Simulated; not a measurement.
# Pt3S4Cs2, PBE: a self-consistent calculation at fixed positions

Program: an electronic-structure code (development build), plane waves with its own PAW datasets. The cell is strained, with displaced atoms. It was generated, and needn't be a real material.

## Input

Lengths are in Å, energies in eV and positions fractional. Keys for the starting density, mixing and convergence are left out.

```yaml
crystal:
  lattice:
    - [-5.260068, 0.070704, 3.243649]
    - [5.232415, -0.051388, 3.19665]
    - [-0.090275, 6.784374, 3.240704]
  atoms:
    - { symbol: Pt, position: [0.005933, 0.005579, 0.997834] }
    - { symbol: S, position: [0.713814, 0.044964, 0.226753] }
    - { symbol: S, position: [0.2827, 0.950668, 0.773486] }
    - { symbol: S, position: [0.949195, 0.273297, 0.765131] }
    - { symbol: S, position: [0.057186, 0.72705, 0.219965] }
    - { symbol: Pt, position: [0.994525, 0.495717, 0.000263] }
    - { symbol: Pt, position: [0.507525, 0.022531, 0.001126] }
    - { symbol: Cs, position: [0.655684, 0.656863, 0.686075] }
    - { symbol: Cs, position: [0.351864, 0.34751, 0.314515] }
kpoints:
  mp_grid: { grid: [4, 4, 3], shift: [0.5, 0.0, 0.0] }
magnetization:
  spin_polarized: false
scf:
  occupations: { method: fermi_dirac }
  lower_state_search: "off"
hamiltonian:
  pseudopotentials: { kind: paw }
  xc: pbe
basis:
  ecutwfc: 420
```

## Result

- Free energy: -52525.1429 eV per cell, -5836.1270 eV per atom (its zero depends on the PAW datasets)
- Energy extrapolated to zero smearing: -52525.1413 eV per cell
- Valence electrons: 96
- k-points at the start of the run: 24
- Spin: not polarised

Electrons near each atom are the smooth valence density's integral over a sphere (radii in Å: Pt 1.40, S 1.32, Cs 1.40). The spheres may overlap, only waves up to 11 Å⁻¹ are summed, and the values aren't ionic charges.

| Atom | Electrons |
|---|---|
| Pt 1 | 17.32 |
| S 2 | 5.54 |
| S 3 | 5.49 |
| S 4 | 5.48 |
| S 5 | 5.52 |
| Pt 6 | 17.07 |
| Pt 7 | 17.13 |
| Cs 8 | 6.70 |
| Cs 9 | 6.70 |

Long-wave Fourier components of the smooth valence density, as the integral over the cell of the density times exp(-iG·r), in electrons:

| h k l | d, Å | Re | Im |
|---|---|---|---|
| 0 0 1 | 6.773 | 46.0 | 0.17 |
| 1 -1 0 | 5.245 | -11.8 | -1.59 |
| 1 0 1 | 5.134 | 15.4 | 1.15 |
| 0 1 0 | 5.082 | 15.4 | -2.83 |
| 1 0 0 | 5.074 | 14.6 | 0.63 |
| 0 1 1 | 5.058 | 15.6 | -2.43 |
| 1 -1 1 | 4.194 | -18.7 | -1.31 |
| 1 -1 -1 | 4.102 | -17.9 | -2.08 |
| 1 0 2 | 3.522 | 16.7 | 0.34 |
| 0 1 -1 | 3.494 | 16.0 | -2.34 |
| 0 1 2 | 3.470 | 15.8 | -2.25 |
| 1 0 -1 | 3.464 | 16.1 | -0.14 |
| 0 0 2 | 3.387 | 18.9 | -0.44 |
| 1 1 1 | 3.220 | 7.00 | 0.93 |

This state isn't known to be the ground state.
